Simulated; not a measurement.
# Zn4Ag2Au2, r2SCAN: a self-consistent calculation at fixed positions

Program: an electronic-structure code (development build), plane waves with its own PAW datasets. The cell is a slab in vacuum. It was generated, and needn't be a real material.

## Input

Lengths are in Å, energies in eV and positions fractional. Keys for the starting density, mixing and convergence are left out.

```yaml
crystal:
  lattice:
    - [4.409631, 0.0, 0.0]
    - [-2.202478, 3.840537, 0.0]
    - [0.0, 0.0, 23.44274708]
  atoms:
    - { symbol: Zn, position: [0.16709, 0.68473, 0.36258549] }
    - { symbol: Zn, position: [0.616379, 0.366243, 0.5315231] }
    - { symbol: Zn, position: [0.964867, 0.054409, 0.44057036] }
    - { symbol: Zn, position: [0.324459, 0.825283, 0.60200056] }
    - { symbol: Ag, position: [0.289034, 0.681977, 0.50886086] }
    - { symbol: Ag, position: [0.612898, 0.345506, 0.63741451] }
    - { symbol: Au, position: [0.644493, 0.403728, 0.41801538] }
    - { symbol: Au, position: [0.80503, 0.931599, 0.55807947] }
kpoints:
  mp_grid: { grid: [5, 5, 1], shift: [0.0, 0.0, 0.0] }
magnetization:
  spin_polarized: false
scf:
  occupations: { method: fermi_dirac }
  lower_state_search: "off"
hamiltonian:
  pseudopotentials: { kind: paw }
  xc: r2scan
efield:
  axis: 3
  dipole_correction: true
basis:
  ecutwfc: 500
```

## Result

- Free energy: -54831.9831 eV per cell, -6853.9979 eV per atom (its zero depends on the PAW datasets)
- Energy extrapolated to zero smearing: -54831.9284 eV per cell
- Valence electrons: 124
- k-points at the start of the run: 13
- Spin: not polarised

Electrons near each atom are the smooth valence density's integral over a sphere (radii in Å: Zn 1.40, Ag 1.40, Au 1.40). The spheres may overlap, only waves up to 11 Å⁻¹ are summed, and the values aren't ionic charges.

| Atom | Electrons |
|---|---|
| Zn 1 | 11.04 |
| Zn 2 | 11.84 |
| Zn 3 | 11.25 |
| Zn 4 | 12.17 |
| Ag 5 | 18.56 |
| Ag 6 | 18.18 |
| Au 7 | 17.98 |
| Au 8 | 18.42 |

Long-wave Fourier components of the smooth valence density, as its integral over the cell times exp(-iG·r), in electrons:

| h k l | d, Å | Re | Im |
|---|---|---|---|
| 0 0 1 | 23.443 | -105 | 8.89 |
| 0 0 2 | 11.721 | 59.4 | -13.0 |
| 0 0 3 | 7.814 | -11.6 | 11.1 |
| 0 0 4 | 5.861 | -16.5 | -6.50 |
| 0 0 5 | 4.689 | 19.3 | 3.91 |
| 0 0 6 | 3.907 | -7.15 | -6.21 |
| 0 1 0 | 3.841 | -9.86 | 5.94 |
| 1 0 0 | 3.825 | -15.9 | 11.4 |
| 1 -1 0 | 3.823 | -13.2 | -14.9 |
| 0 1 1 | 3.790 | 10.5 | -1.82 |
| 0 1 -1 | 3.790 | 2.24 | -11.0 |
| 1 0 1 | 3.775 | 5.21 | -23.4 |
| 1 0 -1 | 3.775 | 19.6 | 3.52 |
| 1 -1 1 | 3.773 | 11.8 | 8.20 |

This state isn't known to be the ground state.
